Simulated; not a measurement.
# Se4Rh2Ni, r2SCAN: a self-consistent calculation at fixed positions

Program: an electronic-structure code (development build), plane waves with its own PAW datasets. The cell is strained, with displaced atoms. It was generated, and needn't be a real material.

## Input

Lengths are in Å, energies in eV and positions fractional. Keys for the starting density, mixing and convergence are left out.

```yaml
crystal:
  lattice:
    - [-0.003904, 3.739344, 0.012765]
    - [6.302481, -1.876261, -0.011253]
    - [3.057003, -0.02253, -5.669334]
  atoms:
    - { symbol: Se, position: [0.139437, 0.248812, 0.523293] }
    - { symbol: Se, position: [0.864188, 0.792088, 0.488573] }
    - { symbol: Se, position: [0.610489, 0.235984, 0.079309] }
    - { symbol: Se, position: [0.336877, 0.762959, 0.998634] }
    - { symbol: Rh, position: [0.726797, 0.50377, 0.263027] }
    - { symbol: Rh, position: [0.262502, 0.563766, 0.65848] }
    - { symbol: Ni, position: [0.96267, 0.988348, 0.943737] }
kpoints:
  mp_grid: { grid: [5, 3, 3], shift: [0.5, 0.5, 0.5] }
magnetization:
  spin_polarized: false
scf:
  occupations: { method: fermi_dirac }
  lower_state_search: "off"
hamiltonian:
  pseudopotentials: { kind: paw }
  xc: r2scan
basis:
  ecutwfc: 500
```

## Result

- Free energy: -40589.0812 eV per cell, -5798.4402 eV per atom (its zero depends on the PAW datasets)
- Energy extrapolated to zero smearing: -40588.9944 eV per cell
- Valence electrons: 116
- k-points at the start of the run: 23
- Spin: not polarised

Electrons near each atom are the smooth valence density's integral over a sphere (radii in Å: Se 1.40, Rh 1.40, Ni 1.38). The spheres may overlap, only waves up to 11 Å⁻¹ are summed, and the values aren't ionic charges.

| Atom | Electrons |
|---|---|
| Se 1 | 15.12 |
| Se 2 | 15.23 |
| Se 3 | 14.87 |
| Se 4 | 15.27 |
| Rh 5 | 16.35 |
| Rh 6 | 16.32 |
| Ni 7 | 17.71 |

Long-wave Fourier components of the smooth valence density, as the integral over the cell of the density times exp(-iG·r), in electrons:

| h k l | d, Å | Re | Im |
|---|---|---|---|
| 0 0 1 | 5.667 | 4.74 | -2.22 |
| 0 1 0 | 5.543 | -5.63 | 6.75 |
| 0 1 1 | 5.470 | 13.6 | 8.14 |
| 1 0 0 | 3.545 | 11.5 | 0.54 |
| 1 -1 0 | 3.542 | 13.4 | 1.11 |
| 0 1 -1 | 3.263 | 25.5 | -6.59 |
| 1 -1 -1 | 3.243 | 5.08 | -11.2 |
| 1 0 1 | 3.223 | 10.2 | 15.3 |
| 0 1 2 | 3.218 | 19.2 | 20.2 |
| 0 2 1 | 3.150 | 12.7 | 5.35 |
| 0 0 2 | 2.833 | 32.4 | -9.10 |
| 1 0 -1 | 2.826 | -35.6 | -4.87 |
| 1 -1 1 | 2.810 | -42.6 | -2.23 |
| 1 -2 -1 | 2.773 | 16.8 | 1.09 |

This state isn't known to be the ground state. Spin polarisation was switched off, and a magnetic state may lie much lower.
